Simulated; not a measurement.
# F6NaGaRb2, PBE: a self-consistent calculation at fixed positions

Program: an electronic-structure code (development build), plane waves with its own PAW datasets. The cell is a known structure type with other elements put in, at an estimated volume. It was generated, and needn't be a real material.

## Input

Lengths are in Å, energies in eV and positions fractional. Keys for the starting density, mixing and convergence are left out.

```yaml
crystal:
  lattice:
    - [0.0, 4.419026, 4.419026]
    - [4.419026, 0.0, 4.419026]
    - [4.419026, 4.419026, 0.0]
  atoms:
    - { symbol: F, position: [0.756, 0.244, 0.244] }
    - { symbol: F, position: [0.244, 0.756, 0.244] }
    - { symbol: F, position: [0.244, 0.756, 0.756] }
    - { symbol: F, position: [0.756, 0.244, 0.756] }
    - { symbol: F, position: [0.244, 0.244, 0.756] }
    - { symbol: F, position: [0.756, 0.756, 0.244] }
    - { symbol: Na, position: [0.5, 0.5, 0.5] }
    - { symbol: Ga, position: [0.0, 0.0, 0.0] }
    - { symbol: Rb, position: [0.25, 0.25, 0.25] }
    - { symbol: Rb, position: [0.75, 0.75, 0.75] }
kpoints:
  mp_grid: { grid: [4, 4, 4], shift: [0.0, 0.0, 0.0] }
magnetization:
  spin_polarized: false
scf:
  occupations: { method: fermi_dirac }
  lower_state_search: "off"
hamiltonian:
  pseudopotentials: { kind: paw }
  xc: pbe
basis:
  ecutwfc: 420
```

## Result

- Free energy: -16664.2118 eV per cell, -1666.4212 eV per atom (its zero depends on the PAW datasets)
- Energy extrapolated to zero smearing: -16664.2118 eV per cell
- Valence electrons: 82
- k-points at the start of the run: 8
- Spin: not polarised

Electrons near each atom are the smooth valence density's integral over a sphere (radii in Å: F 0.96, Na 1.40, Ga 1.40, Rb 1.40). The spheres may overlap, only waves up to 11 Å⁻¹ are summed, and the values aren't ionic charges.

| Atom | Electrons |
|---|---|
| F 1 | 6.65 |
| F 2 | 6.65 |
| F 3 | 6.65 |
| F 4 | 6.65 |
| F 5 | 6.65 |
| F 6 | 6.65 |
| Na 7 | 8.47 |
| Ga 8 | 11.62 |
| Rb 9 | 7.45 |
| Rb 10 | 7.45 |

Long-wave Fourier components of the smooth valence density, as its integral over the cell times exp(-iG·r), in electrons:

| h k l | d, Å | Re | Im |
|---|---|---|---|
| 0 0 1 | 5.103 | 4.53 | 0.00 |
| 0 1 0 | 5.103 | 4.53 | 0.00 |
| 1 0 0 | 5.103 | 4.53 | 0.00 |
| 1 1 1 | 5.103 | 4.53 | 0.00 |
| 0 1 1 | 4.419 | 18.6 | 0.00 |
| 1 0 1 | 4.419 | 18.6 | 0.00 |
| 1 1 0 | 4.419 | 18.6 | 0.00 |
| 0 1 -1 | 3.125 | 13.4 | 0.00 |
| 1 0 -1 | 3.125 | 13.4 | 0.00 |
| 1 1 2 | 3.125 | 13.4 | 0.00 |
| 1 2 1 | 3.125 | 13.4 | 0.00 |
| 1 -1 0 | 3.125 | 13.4 | 0.00 |
| 2 1 1 | 3.125 | 13.4 | 0.00 |
| 0 1 2 | 2.665 | 1.64 | 0.00 |

This state isn't known to be the ground state.
